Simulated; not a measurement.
# Na10S2Co2O4, a composed functional: a self-consistent calculation at fixed positions

Program: an electronic-structure code (development build), plane waves with its own PAW datasets. The cell is disordered. It was generated, and needn't be a real material.

## Input

Lengths are in Å, energies in eV and positions fractional. Keys for the starting density, mixing and convergence are left out.

```yaml
crystal:
  lattice:
    - [7.875638, -0.841898, 0.462711]
    - [0.04034, 6.38087, -0.721805]
    - [0.319392, 1.182641, 6.708508]
  atoms:
    - { symbol: Na, position: [0.924096, 0.949332, 0.87327] }
    - { symbol: Na, position: [0.335846, 0.438169, 0.619903] }
    - { symbol: S, position: [0.702591, 0.2064, 0.980276] }
    - { symbol: S, position: [0.180273, 0.21671, 0.931066] }
    - { symbol: Na, position: [0.018236, 0.481278, 0.414315] }
    - { symbol: Na, position: [0.258082, 0.966997, 0.626384] }
    - { symbol: Na, position: [0.651583, 0.446228, 0.273081] }
    - { symbol: Na, position: [0.585818, 0.739821, 0.794334] }
    - { symbol: Na, position: [0.850893, 0.868737, 0.314152] }
    - { symbol: Na, position: [0.964489, 0.496909, 0.979788] }
    - { symbol: Na, position: [0.321656, 0.529732, 0.111071] }
    - { symbol: Na, position: [0.402203, 0.998694, 0.081159] }
    - { symbol: Co, position: [0.729178, 0.276181, 0.6313] }
    - { symbol: Co, position: [0.504785, 0.789397, 0.407025] }
    - { symbol: O, position: [0.026492, 0.112188, 0.48107] }
    - { symbol: O, position: [0.369656, 0.228467, 0.343341] }
    - { symbol: O, position: [0.881786, 0.653795, 0.67665] }
    - { symbol: O, position: [0.167547, 0.844901, 0.312808] }
kpoints:
  mp_grid: { grid: [3, 3, 3], shift: [0.0, 0.0, 0.5] }
magnetization:
  spin_polarized: false
scf:
  occupations: { method: methfessel_paxton, width: 0.0231 }
  lower_state_search: "off"
hamiltonian:
  pseudopotentials: { kind: paw }
  xc: { exchange: pbe, correlation: vwn5 }
basis:
  ecutwfc: 420
```

## Result

- Free energy: -29425.7296 eV per cell, -1634.7628 eV per atom (its zero depends on the PAW datasets)
- Energy extrapolated to zero smearing: -29425.7294 eV per cell
- Valence electrons: 160
- k-points at the start of the run: 14
- Spin: not polarised

Electrons near each atom are the smooth valence density's integral over a sphere (radii in Å: Na 1.40, S 1.32, Co 1.39, O 0.95). The spheres may overlap, only waves up to 11 Å⁻¹ are summed, and the values aren't ionic charges.

| Atom | Electrons |
|---|---|
| Na 1 | 8.39 |
| Na 2 | 8.38 |
| S 3 | 5.32 |
| S 4 | 5.35 |
| Na 5 | 8.33 |
| Na 6 | 8.34 |
| Na 7 | 8.41 |
| Na 8 | 8.27 |
| Na 9 | 8.30 |
| Na 10 | 8.39 |
| Na 11 | 8.34 |
| Na 12 | 8.45 |
| Co 13 | 16.01 |
| Co 14 | 16.12 |
| O 15 | 5.35 |
| O 16 | 5.41 |
| O 17 | 5.45 |
| O 18 | 5.38 |

Long-wave Fourier components of the smooth valence density, as its integral over the cell times exp(-iG·r), in electrons:

| h k l | d, Å | Re | Im |
|---|---|---|---|
| 1 0 0 | 7.856 | -6.80 | 4.88 |
| 0 0 1 | 6.777 | -21.7 | -2.88 |
| 0 1 0 | 6.369 | -1.56 | 2.56 |
| 1 0 1 | 5.384 | -6.73 | 6.69 |
| 1 -1 0 | 5.242 | -4.17 | 0.70 |
| 1 0 -1 | 4.911 | 18.5 | -12.3 |
| 0 1 1 | 4.817 | 11.5 | -1.85 |
| 1 1 0 | 4.697 | 2.13 | -13.8 |
| 0 1 -1 | 4.483 | -11.0 | -4.51 |
| 1 -1 1 | 4.152 | 1.18 | -0.50 |
| 1 -1 -1 | 4.141 | 0.42 | -0.59 |
| 1 1 1 | 4.073 | -7.32 | 17.6 |
| 2 0 0 | 3.928 | 1.27 | 15.5 |
| 1 1 -1 | 3.679 | -9.62 | 6.38 |

This state isn't known to be the ground state.
